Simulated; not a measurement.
# Ba2CoO6W, PBE: a self-consistent calculation at fixed positions

Program: an electronic-structure code (development build), plane waves with its own PAW datasets. The cell is strained, with displaced atoms. It was generated, and needn't be a real material.

## Input

Lengths are in Å, energies in eV and positions fractional. Keys for the starting density, mixing and convergence are left out.

```yaml
crystal:
  lattice:
    - [0.005251, 4.264713, 4.229218]
    - [4.121976, 0.05571, 4.178758]
    - [4.164315, 4.256592, 0.013372]
  atoms:
    - { symbol: Ba, position: [0.246771, 0.285565, 0.235256] }
    - { symbol: Ba, position: [0.768787, 0.735155, 0.744744] }
    - { symbol: Co, position: [0.01651, 0.998551, 0.974441] }
    - { symbol: O, position: [0.770705, 0.249053, 0.266367] }
    - { symbol: O, position: [0.222553, 0.760728, 0.217715] }
    - { symbol: O, position: [0.259912, 0.724932, 0.732695] }
    - { symbol: O, position: [0.762079, 0.272432, 0.721271] }
    - { symbol: O, position: [0.180374, 0.304962, 0.75442] }
    - { symbol: O, position: [0.769576, 0.765004, 0.230335] }
    - { symbol: W, position: [0.522854, 0.505713, 0.490427] }
kpoints:
  mp_grid: { grid: [4, 4, 4], shift: [0.5, 0.0, 0.0] }
magnetization:
  spin_polarized: false
scf:
  occupations: { method: gaussian, width: 0.0468 }
  lower_state_search: "off"
hamiltonian:
  pseudopotentials: { kind: paw }
  xc: pbe
basis:
  ecutwfc: 420
```

## Result

- Free energy: -30819.3586 eV per cell, -3081.9359 eV per atom (its zero depends on the PAW datasets)
- Energy extrapolated to zero smearing: -30819.3540 eV per cell
- Valence electrons: 87
- k-points at the start of the run: 32
- Spin: not polarised

Electrons near each atom are the smooth valence density's integral over a sphere (radii in Å: Ba 1.40, Co 1.39, O 0.95, W 1.40). The spheres may overlap, only waves up to 11 Å⁻¹ are summed, and the values aren't ionic charges.

| Atom | Electrons |
|---|---|
| Ba 1 | 7.37 |
| Ba 2 | 7.39 |
| Co 3 | 16.76 |
| O 4 | 5.61 |
| O 5 | 5.58 |
| O 6 | 5.67 |
| O 7 | 5.63 |
| O 8 | 5.58 |
| O 9 | 5.60 |
| W 10 | 12.51 |

Long-wave Fourier components of the smooth valence density, as its integral over the cell times exp(-iG·r), in electrons:

| h k l | d, Å | Re | Im |
|---|---|---|---|
| 1 1 1 | 4.866 | 5.62 | 2.31 |
| 1 0 0 | 4.858 | 10.1 | 0.35 |
| 0 0 1 | 4.846 | 4.44 | 1.78 |
| 0 1 0 | 4.781 | -0.06 | 0.93 |
| 1 0 1 | 4.232 | 23.0 | -1.53 |
| 1 1 0 | 4.197 | 22.9 | -1.88 |
| 0 1 1 | 4.140 | 22.9 | 0.94 |
| 2 1 1 | 3.003 | 18.0 | -6.82 |
| 1 1 2 | 2.977 | 18.0 | -0.04 |
| 1 0 -1 | 2.961 | 17.0 | -6.73 |
| 0 1 -1 | 2.958 | 17.5 | 2.31 |
| 1 -1 0 | 2.943 | 15.7 | 1.17 |
| 1 2 1 | 2.934 | 17.1 | 0.85 |
| 2 1 2 | 2.562 | 2.96 | 2.50 |

This state isn't known to be the ground state.
